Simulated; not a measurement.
# Cs4S6, a composed functional: a self-consistent calculation at fixed positions

Program: an electronic-structure code (development build), plane waves with its own PAW datasets. The cell is a known structure type with other elements put in, at an estimated volume. It was generated, and needn't be a real material.

## Input

Lengths are in Å, energies in eV and positions fractional. Keys for the starting density, mixing and convergence are left out.

```yaml
crystal:
  lattice:
    - [3.893349, 5.381108, 0.0]
    - [3.893349, -5.381108, 0.0]
    - [0.0, 0.0, -7.90663]
  atoms:
    - { symbol: Cs, position: [0.0982, 0.9018, 0.0481] }
    - { symbol: Cs, position: [0.9018, 0.0982, 0.5481] }
    - { symbol: S, position: [0.7883, 0.2117, 0.0] }
    - { symbol: S, position: [0.2117, 0.7883, 0.5] }
    - { symbol: S, position: [0.0736, 0.4014, 0.1727] }
    - { symbol: S, position: [0.9264, 0.5986, 0.6727] }
    - { symbol: S, position: [0.5986, 0.9264, 0.1727] }
    - { symbol: S, position: [0.4014, 0.0736, 0.6727] }
    - { symbol: Cs, position: [0.5777, 0.4223, 0.3295] }
    - { symbol: Cs, position: [0.4223, 0.5777, 0.8295] }
kpoints:
  mp_grid: { grid: [3, 3, 3], shift: [0.0, 0.0, 0.0] }
magnetization:
  spin_polarized: false
scf:
  occupations: { method: methfessel_paxton, width: 0.0352 }
  lower_state_search: "off"
hamiltonian:
  pseudopotentials: { kind: paw }
  xc: { exchange: slater, correlation: lda }
basis:
  ecutwfc: 420
```

## Result

- Free energy: -27244.1155 eV per cell, -2724.4115 eV per atom (its zero depends on the PAW datasets)
- Energy extrapolated to zero smearing: -27244.1155 eV per cell
- Valence electrons: 72
- k-points at the start of the run: 8
- Spin: not polarised

Electrons near each atom are the smooth valence density's integral over a sphere (radii in Å: Cs 1.40, S 1.32). The spheres may overlap, only waves up to 11 Å⁻¹ are summed, and the values aren't ionic charges.

| Atom | Electrons |
|---|---|
| Cs 1 | 6.69 |
| Cs 2 | 6.69 |
| S 3 | 5.05 |
| S 4 | 5.05 |
| S 5 | 5.12 |
| S 6 | 5.12 |
| S 7 | 5.12 |
| S 8 | 5.12 |
| Cs 9 | 6.68 |
| Cs 10 | 6.68 |

Long-wave Fourier components of the smooth valence density, as its integral over the cell times exp(-iG·r), in electrons:

| h k l | d, Å | Re | Im |
|---|---|---|---|
| 0 1 0 | 6.309 | 2.37 | 0.00 |
| 1 0 0 | 6.309 | 2.37 | 0.00 |
| 1 -1 0 | 5.381 | -6.12 | 0.00 |
| 0 1 1 | 4.931 | -3.83 | 0.02 |
| 0 1 -1 | 4.931 | 3.83 | 0.02 |
| 1 0 1 | 4.931 | 3.83 | -0.02 |
| 1 0 -1 | 4.931 | -3.83 | -0.02 |
| 1 -1 1 | 4.449 | 2.42 | 5.36 |
| 1 -1 -1 | 4.449 | -2.42 | 5.36 |
| 0 0 2 | 3.953 | 1.42 | -10.0 |
| 1 1 0 | 3.893 | 10.5 | 0.00 |
| 0 1 2 | 3.350 | 9.41 | -9.10 |
| 0 1 -2 | 3.350 | 9.41 | 9.10 |
| 1 0 2 | 3.350 | 9.41 | -9.10 |

This state isn't known to be the ground state.
